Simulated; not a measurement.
# Sr2V2Sb2F2, a composed functional: a self-consistent calculation at fixed positions

Program: an electronic-structure code (development build), plane waves with its own PAW datasets. The cell is a known structure type with other elements put in, at an estimated volume. It was generated, and needn't be a real material.

## Input

Lengths are in Å, energies in eV and positions fractional. Keys for the starting density, mixing and convergence are left out.

```yaml
crystal:
  lattice:
    - [4.32360026, 0.0, 0.0]
    - [0.0, 4.32360026, 0.0]
    - [0.0, 0.0, 9.19633694]
  atoms:
    - { symbol: Sr, position: [0.25, 0.25, 0.35865] }
    - { symbol: Sr, position: [0.75, 0.75, 0.64135] }
    - { symbol: V, position: [0.25, 0.75, 0.0] }
    - { symbol: V, position: [0.75, 0.25, 0.0] }
    - { symbol: Sb, position: [0.25, 0.25, 0.81486] }
    - { symbol: Sb, position: [0.75, 0.75, 0.18514] }
    - { symbol: F, position: [0.25, 0.75, 0.5] }
    - { symbol: F, position: [0.75, 0.25, 0.5] }
kpoints:
  mp_grid: { grid: [4, 4, 2], shift: [0.0, 0.0, 0.5] }
magnetization:
  spin_polarized: false
scf:
  occupations: { method: fermi_dirac, width: 0.023 }
  lower_state_search: "off"
hamiltonian:
  pseudopotentials: { kind: paw }
  xc: { exchange: slater, correlation: lyp }
basis:
  ecutwfc: 420
```

## Result

- Free energy: -26600.9702 eV per cell, -3325.1213 eV per atom (its zero depends on the PAW datasets)
- Energy extrapolated to zero smearing: -26600.9624 eV per cell
- Valence electrons: 90
- k-points at the start of the run: 6
- Spin: not polarised

Electrons near each atom are the smooth valence density's integral over a sphere (radii in Å: Sr 1.40, V 1.40, Sb 1.40, F 0.96). The spheres may overlap, only waves up to 11 Å⁻¹ are summed, and the values aren't ionic charges.

| Atom | Electrons |
|---|---|
| Sr 1 | 8.02 |
| Sr 2 | 8.02 |
| V 3 | 11.96 |
| V 4 | 11.96 |
| Sb 5 | 13.31 |
| Sb 6 | 13.31 |
| F 7 | 6.66 |
| F 8 | 6.66 |

Long-wave Fourier components of the smooth valence density, as its integral over the cell times exp(-iG·r), in electrons:

| h k l | d, Å | Re | Im |
|---|---|---|---|
| 0 0 1 | 9.196 | 10.8 | 0.00 |
| 0 0 2 | 4.598 | 14.9 | 0.00 |
| 0 1 1 | 3.913 | 10.4 | 0.00 |
| 0 1 -1 | 3.913 | -10.4 | 0.00 |
| 1 0 1 | 3.913 | 10.4 | 0.00 |
| 1 0 -1 | 3.913 | -10.4 | 0.00 |
| 0 1 2 | 3.150 | 23.0 | 0.00 |
| 0 1 -2 | 3.150 | -23.0 | 0.00 |
| 1 0 2 | 3.150 | 23.0 | 0.00 |
| 1 0 -2 | 3.150 | -23.0 | 0.00 |
| 0 0 3 | 3.065 | -2.86 | 0.00 |
| 1 1 0 | 3.057 | 0.27 | 0.00 |
| 1 -1 0 | 3.057 | -0.27 | 0.00 |
| 1 1 1 | 2.901 | 4.09 | 0.00 |

This state isn't known to be the ground state.
